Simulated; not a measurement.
# GdBiPd, a composed functional: a self-consistent calculation at fixed positions

Program: an electronic-structure code (development build), plane waves with its own PAW datasets. The cell is a known structure type with other elements put in, at an estimated volume. It was generated, and needn't be a real material.

## Input

Lengths are in Å, energies in eV and positions fractional. Keys for the starting density, mixing and convergence are left out.

```yaml
crystal:
  lattice:
    - [0.0, 3.364603, 3.364603]
    - [3.364603, 0.0, 3.364603]
    - [3.364603, 3.364603, 0.0]
  atoms:
    - { symbol: Gd, position: [0.5, 0.5, 0.5] }
    - { symbol: Bi, position: [0.0, 0.0, 0.0] }
    - { symbol: Pd, position: [0.25, 0.25, 0.25] }
kpoints:
  mp_grid: { grid: [3, 3, 3], shift: [0, 0, 0] }
magnetization:
  spin_polarized: false
scf:
  occupations: { method: gaussian, width: 0.1088 }
hamiltonian:
  pseudopotentials: { kind: paw }
  xc:
    exchange: pbe
    correlation: pbe
    exx: { coeff: 0.443, omega: 0.285 }
basis:
  ecutwfc: 420
```

## Result

The hybrid ran on the mesh above. Its free energy and density were then corrected to a 5×5×5 mesh, by adding the change that a PBE run showed between the two meshes.

- Free energy: -28709.6560 eV per cell, -9569.8853 eV per atom (its zero depends on the PAW datasets)
- Valence electrons: 51
- Spin: not polarised

Electrons near each atom are the smooth valence density's integral over a sphere (radii in Å: Gd 1.40, Bi 1.40, Pd 1.40). The spheres may overlap, only waves up to 11 Å⁻¹ are summed, and the values aren't ionic charges.

| Atom | Electrons |
|---|---|
| Gd 1 | 15.96 |
| Bi 2 | 12.95 |
| Pd 3 | 17.47 |

Long-wave Fourier components of the smooth valence density, as its integral over the cell times exp(-iG·r), in electrons:

| h k l | d, Å | Re | Im |
|---|---|---|---|
| 0 0 1 | 3.885 | -2.72 | -13.9 |
| 0 1 0 | 3.885 | -2.73 | -13.9 |
| 1 0 0 | 3.885 | -2.73 | -13.9 |
| 1 1 1 | 3.885 | -2.73 | 13.9 |
| 0 1 1 | 3.365 | 7.75 | 0.00 |
| 1 0 1 | 3.365 | 7.75 | 0.00 |
| 1 1 0 | 3.365 | 7.75 | 0.00 |
| 0 1 -1 | 2.379 | 23.7 | 0.01 |
| 1 0 -1 | 2.379 | 23.7 | 0.01 |
| 1 1 2 | 2.379 | 23.7 | -0.01 |
| 1 2 1 | 2.379 | 23.7 | 0.00 |
| 1 -1 0 | 2.379 | 23.7 | 0.00 |
| 2 1 1 | 2.379 | 23.7 | 0.00 |
| 1 2 2 | 2.029 | -2.47 | -7.54 |

This state isn't known to be the ground state.
